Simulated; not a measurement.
# Ni2S2, LDA +U: a self-consistent calculation at fixed positions

Program: an electronic-structure code (development build), plane waves with its own PAW datasets. The cell is a known structure type with other elements put in, at an estimated volume. It was generated, and needn't be a real material.

## Input

Lengths are in Å, energies in eV and positions fractional. Keys for the starting density, mixing and convergence are left out.

```yaml
crystal:
  lattice:
    - [4.99186673, 2.49593336, 2.49593336]
    - [2.49593336, 4.99186673, 2.49593336]
    - [2.49593336, 2.49593336, 4.99186673]
  atoms:
    - { symbol: Ni, position: [0.0, 0.0, 0.0], spin: 2.0 }
    - { symbol: Ni, position: [0.5, 0.5, 0.5], spin: -2.0 }
    - { symbol: S, position: [0.25, 0.25, 0.25] }
    - { symbol: S, position: [0.75, 0.75, 0.75] }
kpoints:
  mp_grid: { grid: [6, 6, 6], shift: [0.5, 0.5, 0.5] }
magnetization:
  spin_polarized: true
scf:
  occupations: { method: gaussian, width: 0.0124 }
hamiltonian:
  pseudopotentials: { kind: paw }
  xc: lda
  hubbard:
    projectors: all-electron-ortho-atomic
    sites: [{ species: Ni, l: d, u_eff: 4.42 }]
basis:
  ecutwfc: 420
```

## Result

- Free energy: -13282.9371 eV per cell, -3320.7343 eV per atom (its zero depends on the PAW datasets)
- Energy extrapolated to zero smearing: -13282.9371 eV per cell
- Valence electrons: 48
- k-points at the start of the run: 28
- Spin: collinear
- Total spin moment of the cell: about 0.0 μB

Electrons near each atom are the smooth valence density's integral over a sphere (radii in Å: Ni 1.38, S 1.32). The spheres may overlap, only waves up to 11 Å⁻¹ are summed, and the values aren't ionic charges. The spin moments are the program's own, from other spheres that don't overlap.

| Atom | Electrons | Spin moment, μB |
|---|---|---|
| Ni 1 | 17.38 | 1.27 |
| Ni 2 | 17.38 | -1.27 |
| S 3 | 5.33 | 0.00 |
| S 4 | 5.33 | 0.00 |

Long-wave Fourier components of the smooth valence density, as the integral over the cell of the density times exp(-iG·r), in electrons:

| h k l | d, Å | Re | Im |
|---|---|---|---|
| 0 1 1 | 2.882 | 21.7 | 0.00 |
| 1 0 1 | 2.882 | 21.7 | 0.00 |
| 1 1 0 | 2.882 | 21.7 | 0.00 |
| 2 2 2 | 2.882 | 21.7 | 0.00 |
| 1 1 2 | 2.496 | 27.9 | 0.00 |
| 1 2 1 | 2.496 | 27.9 | 0.00 |
| 2 1 1 | 2.496 | 27.9 | 0.00 |
| 0 1 -1 | 1.765 | 19.5 | 0.00 |
| 1 0 -1 | 1.765 | 19.5 | 0.00 |
| 1 -1 0 | 1.765 | 19.5 | 0.00 |
| 2 3 3 | 1.765 | 19.5 | 0.00 |
| 3 2 3 | 1.765 | 19.5 | 0.00 |
| 3 3 2 | 1.765 | 19.5 | 0.00 |
| 0 0 2 | 1.505 | 15.8 | 0.00 |

This state isn't known to be the ground state.
